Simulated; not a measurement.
# I6PdRb2, BLYP: a self-consistent calculation at fixed positions

Program: an electronic-structure code (development build), plane waves with its own PAW datasets. The cell matches entry 1526585 of the Crystallography Open Database, at 0.987 times its volume per atom.

## Input

Lengths are in Å, energies in eV and positions fractional. Keys for the starting density, mixing and convergence are left out.

```yaml
crystal:
  lattice:
    - [0.0, 5.567751, 5.567751]
    - [5.567751, 0.0, 5.567751]
    - [5.567751, 5.567751, 0.0]
  atoms:
    - { symbol: I, position: [0.762, 0.238, 0.238] }
    - { symbol: I, position: [0.238, 0.762, 0.238] }
    - { symbol: I, position: [0.238, 0.762, 0.762] }
    - { symbol: I, position: [0.762, 0.238, 0.762] }
    - { symbol: I, position: [0.238, 0.238, 0.762] }
    - { symbol: I, position: [0.762, 0.762, 0.238] }
    - { symbol: Pd, position: [0.0, 0.0, 0.0] }
    - { symbol: Rb, position: [0.25, 0.25, 0.25] }
    - { symbol: Rb, position: [0.75, 0.75, 0.75] }
kpoints:
  mp_grid: { grid: [3, 3, 3], shift: [0.0, 0.0, 0.0] }
magnetization:
  spin_polarized: false
scf:
  occupations: { method: fermi_dirac }
  lower_state_search: "off"
hamiltonian:
  pseudopotentials: { kind: paw }
  xc: blyp
basis:
  ecutwfc: 420
```

## Result

- Free energy: -58737.5465 eV per cell, -6526.3941 eV per atom (its zero depends on the PAW datasets)
- Energy extrapolated to zero smearing: -58737.5106 eV per cell
- Valence electrons: 138
- k-points at the start of the run: 4
- Spin: not polarised

Electrons near each atom are the smooth valence density's integral over a sphere (radii in Å: I 1.40, Pd 1.40, Rb 1.40). The spheres may overlap, only waves up to 11 Å⁻¹ are summed, and the values aren't ionic charges.

| Atom | Electrons |
|---|---|
| I 1 | 15.11 |
| I 2 | 15.11 |
| I 3 | 15.11 |
| I 4 | 15.11 |
| I 5 | 15.11 |
| I 6 | 15.11 |
| Pd 7 | 17.39 |
| Rb 8 | 7.44 |
| Rb 9 | 7.44 |

Long-wave Fourier components of the smooth valence density, as its integral over the cell times exp(-iG·r), in electrons:

| h k l | d, Å | Re | Im |
|---|---|---|---|
| 0 0 1 | 6.429 | 22.9 | 0.00 |
| 0 1 0 | 6.429 | 22.9 | 0.00 |
| 1 0 0 | 6.429 | 22.9 | 0.00 |
| 1 1 1 | 6.429 | 22.9 | 0.00 |
| 0 1 1 | 5.568 | 30.9 | 0.00 |
| 1 0 1 | 5.568 | 30.9 | 0.00 |
| 1 1 0 | 5.568 | 30.9 | 0.00 |
| 0 1 -1 | 3.937 | 0.38 | 0.00 |
| 1 0 -1 | 3.937 | 0.38 | 0.00 |
| 1 1 2 | 3.937 | 0.38 | 0.00 |
| 1 2 1 | 3.937 | 0.38 | 0.00 |
| 1 -1 0 | 3.937 | 0.38 | 0.00 |
| 2 1 1 | 3.937 | 0.38 | 0.00 |
| 1 1 -1 | 3.357 | 10.9 | 0.00 |

This state isn't known to be the ground state.
